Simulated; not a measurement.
# Bi2PbTe2Se2, r2SCAN: a self-consistent calculation at fixed positions

Program: an electronic-structure code (development build), plane waves with its own PAW datasets. The cell is a known structure type with other elements put in, at an estimated volume. It was generated, and needn't be a real material.

## Input

Lengths are in Å, energies in eV and positions fractional. Keys for the starting density, mixing and convergence are left out.

```yaml
crystal:
  lattice:
    - [2.155366, 3.733198, 0.0]
    - [-2.155366, 3.733198, 0.0]
    - [0.0, -2.488799, 13.599141]
  atoms:
    - { symbol: Bi, position: [0.58139, 0.58139, 0.74417] }
    - { symbol: Bi, position: [0.41861, 0.41861, 0.25583] }
    - { symbol: Pb, position: [0.0, 0.0, 0.0] }
    - { symbol: Te, position: [0.87066, 0.87066, 0.61198] }
    - { symbol: Te, position: [0.12934, 0.12934, 0.38802] }
    - { symbol: Se, position: [0.29134, 0.29134, 0.87402] }
    - { symbol: Se, position: [0.70866, 0.70866, 0.12598] }
kpoints:
  mp_grid: { grid: [5, 5, 2], shift: [0.5, 0.5, 0.0] }
magnetization:
  spin_polarized: false
scf:
  occupations: { method: fermi_dirac, width: 0.0434 }
  lower_state_search: "off"
hamiltonian:
  pseudopotentials: { kind: paw }
  xc: r2scan
basis:
  ecutwfc: 500
```

## Result

- Free energy: -61691.8097 eV per cell, -8813.1157 eV per atom (its zero depends on the PAW datasets)
- Energy extrapolated to zero smearing: -61691.8097 eV per cell
- Valence electrons: 108
- k-points at the start of the run: 18
- Spin: not polarised

Electrons near each atom are the smooth valence density's integral over a sphere (radii in Å: Bi 1.40, Pb 1.40, Te 1.40, Se 1.40). The spheres may overlap, only waves up to 11 Å⁻¹ are summed, and the values aren't ionic charges.

| Atom | Electrons |
|---|---|
| Bi 1 | 12.65 |
| Bi 2 | 12.65 |
| Pb 3 | 11.88 |
| Te 4 | 14.04 |
| Te 5 | 14.04 |
| Se 6 | 15.04 |
| Se 7 | 15.04 |

Long-wave Fourier components of the smooth valence density, as its integral over the cell times exp(-iG·r), in electrons:

| h k l | d, Å | Re | Im |
|---|---|---|---|
| 0 0 1 | 13.599 | 10.7 | 0.00 |
| 0 0 2 | 6.800 | -9.34 | 0.00 |
| 0 0 3 | 4.533 | 6.10 | 0.00 |
| 1 1 -1 | 3.718 | 1.24 | 0.00 |
| 0 1 0 | 3.718 | 1.24 | 0.00 |
| 1 0 0 | 3.718 | 1.24 | 0.00 |
| 0 1 -1 | 3.672 | -3.71 | 0.00 |
| 1 0 -1 | 3.672 | -3.71 | 0.00 |
| 1 1 0 | 3.672 | -3.71 | 0.00 |
| 1 1 -2 | 3.506 | -8.69 | 0.00 |
| 0 1 1 | 3.506 | -8.69 | 0.00 |
| 1 0 1 | 3.506 | -8.69 | 0.00 |
| 0 0 4 | 3.400 | -17.3 | 0.00 |
| 0 1 -2 | 3.395 | -12.1 | 0.00 |

This state isn't known to be the ground state.
